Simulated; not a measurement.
# Bi4S4Br4, PBE: a self-consistent calculation at fixed positions

Program: an electronic-structure code (development build), plane waves with its own PAW datasets. The cell is strained, with displaced atoms. It was generated, and needn't be a real material.

## Input

Lengths are in Å, energies in eV and positions fractional. Keys for the starting density, mixing and convergence are left out.

```yaml
crystal:
  lattice:
    - [7.76175, -0.073228, -0.127275]
    - [-0.088567, 9.412423, -0.195969]
    - [-0.063638, -0.081014, 3.804867]
  atoms:
    - { symbol: Bi, position: [0.159525, 0.153004, 0.280214] }
    - { symbol: Bi, position: [0.877739, 0.859251, 0.76729] }
    - { symbol: Bi, position: [0.636095, 0.37504, 0.25602] }
    - { symbol: Bi, position: [0.355933, 0.65932, 0.730385] }
    - { symbol: S, position: [0.805678, 0.039256, 0.302211] }
    - { symbol: S, position: [0.176493, 0.954565, 0.64012] }
    - { symbol: S, position: [0.288948, 0.48798, 0.227184] }
    - { symbol: S, position: [0.696634, 0.505748, 0.762951] }
    - { symbol: Br, position: [0.478858, 0.828234, 0.236745] }
    - { symbol: Br, position: [0.502708, 0.182811, 0.800898] }
    - { symbol: Br, position: [0.02658, 0.70204, 0.246762] }
    - { symbol: Br, position: [0.025606, 0.310131, 0.766648] }
kpoints:
  mp_grid: { grid: [3, 2, 5], shift: [0.5, 0.5, 0.0] }
magnetization:
  spin_polarized: false
scf:
  occupations: { method: fermi_dirac }
  lower_state_search: "off"
hamiltonian:
  pseudopotentials: { kind: paw }
  xc: pbe
basis:
  ecutwfc: 420
```

## Result

- Free energy: -64325.5969 eV per cell, -5360.4664 eV per atom (its zero depends on the PAW datasets)
- Energy extrapolated to zero smearing: -64325.5945 eV per cell
- Valence electrons: 112
- k-points at the start of the run: 15
- Spin: not polarised

Electrons near each atom are the smooth valence density's integral over a sphere (radii in Å: Bi 1.40, S 1.32, Br 1.40). The spheres may overlap, only waves up to 11 Å⁻¹ are summed, and the values aren't ionic charges.

| Atom | Electrons |
|---|---|
| Bi 1 | 12.84 |
| Bi 2 | 12.87 |
| Bi 3 | 13.04 |
| Bi 4 | 12.84 |
| S 5 | 5.31 |
| S 6 | 5.51 |
| S 7 | 5.42 |
| S 8 | 5.66 |
| Br 9 | 6.23 |
| Br 10 | 6.18 |
| Br 11 | 6.25 |
| Br 12 | 6.23 |

Long-wave Fourier components of the smooth valence density, as its integral over the cell times exp(-iG·r), in electrons:

| h k l | d, Å | Re | Im |
|---|---|---|---|
| 0 1 0 | 9.405 | 0.49 | 1.14 |
| 1 0 0 | 7.757 | 0.79 | -4.98 |
| 1 -1 0 | 6.044 | 15.0 | -2.52 |
| 1 1 0 | 5.927 | 19.3 | 0.20 |
| 0 2 0 | 4.702 | -8.03 | 3.10 |
| 1 -2 0 | 4.057 | 23.1 | 4.97 |
| 1 2 0 | 3.986 | -26.0 | 7.80 |
| 2 0 0 | 3.879 | -2.83 | -2.07 |
| 0 0 1 | 3.801 | -2.84 | -0.73 |
| 2 -1 0 | 3.611 | 29.8 | 1.43 |
| 0 1 -1 | 3.577 | 14.0 | -0.95 |
| 2 1 0 | 3.561 | -25.3 | 6.37 |
| 0 1 1 | 3.473 | -19.5 | 1.02 |
| 1 0 -1 | 3.459 | -0.34 | 1.29 |

This state isn't known to be the ground state.
